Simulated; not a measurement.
# ReO6MgSr2, PBE: a self-consistent calculation at fixed positions

Program: an electronic-structure code (development build), plane waves with its own PAW datasets. The cell is strained, with displaced atoms. It was generated, and needn't be a real material.

## Input

Lengths are in Å, energies in eV and positions fractional. Keys for the starting density, mixing and convergence are left out.

```yaml
crystal:
  lattice:
    - [0.214991, 5.501727, -0.02728]
    - [5.30044, 0.214991, 0.056051]
    - [2.717856, 2.877759, -4.038879]
  atoms:
    - { symbol: Re, position: [0.999774, 0.997249, 0.036166] }
    - { symbol: O, position: [0.300665, 0.23623, 0.981838] }
    - { symbol: O, position: [0.249104, 0.791262, 0.010618] }
    - { symbol: O, position: [0.760371, 0.697314, 0.003838] }
    - { symbol: O, position: [0.771294, 0.270288, 0.992177] }
    - { symbol: Mg, position: [0.505344, 0.459681, 0.985334] }
    - { symbol: O, position: [0.270588, 0.243921, 0.518707] }
    - { symbol: O, position: [0.732833, 0.711808, 0.542128] }
    - { symbol: Sr, position: [0.721432, 0.253828, 0.524973] }
    - { symbol: Sr, position: [0.228, 0.740991, 0.507237] }
kpoints:
  mp_grid: { grid: [4, 4, 5], shift: [0.5, 0.5, 0.0] }
magnetization:
  spin_polarized: false
scf:
  occupations: { method: fermi_dirac }
  lower_state_search: "off"
hamiltonian:
  pseudopotentials: { kind: paw }
  xc: pbe
basis:
  ecutwfc: 420
```

## Result

- Free energy: -23290.2421 eV per cell, -2329.0242 eV per atom (its zero depends on the PAW datasets)
- Energy extrapolated to zero smearing: -23290.1978 eV per cell
- Valence electrons: 81
- k-points at the start of the run: 40
- Spin: not polarised

Electrons near each atom are the smooth valence density's integral over a sphere (radii in Å: Re 1.40, O 0.95, Mg 1.40, Sr 1.40). The spheres may overlap, only waves up to 11 Å⁻¹ are summed, and the values aren't ionic charges.

| Atom | Electrons |
|---|---|
| Re 1 | 14.84 |
| O 2 | 5.85 |
| O 3 | 5.94 |
| O 4 | 5.63 |
| O 5 | 5.85 |
| Mg 6 | 11.50 |
| O 7 | 5.67 |
| O 8 | 5.75 |
| Sr 9 | 8.16 |
| Sr 10 | 8.10 |

Long-wave Fourier components of the smooth valence density, as its integral over the cell times exp(-iG·r), in electrons:

| h k l | d, Å | Re | Im |
|---|---|---|---|
| 1 0 1 | 4.568 | 1.96 | -2.87 |
| 1 0 0 | 4.521 | 0.52 | 0.56 |
| 0 1 0 | 4.471 | 0.66 | -2.47 |
| 0 1 1 | 4.386 | 5.09 | -5.49 |
| 0 0 1 | 4.052 | 16.0 | 2.07 |
| 1 1 1 | 3.969 | 15.1 | -4.54 |
| 1 -1 0 | 3.665 | 15.2 | -10.7 |
| 1 1 0 | 2.847 | 14.4 | -0.24 |
| 1 1 2 | 2.825 | 12.9 | -1.67 |
| 1 -1 1 | 2.748 | 13.7 | -3.86 |
| 2 0 1 | 2.744 | 14.1 | 2.51 |
| 1 -1 -1 | 2.689 | 12.2 | -4.21 |
| 0 2 1 | 2.644 | 13.6 | 2.16 |
| 1 0 2 | 2.434 | -0.25 | -3.88 |

This state isn't known to be the ground state.
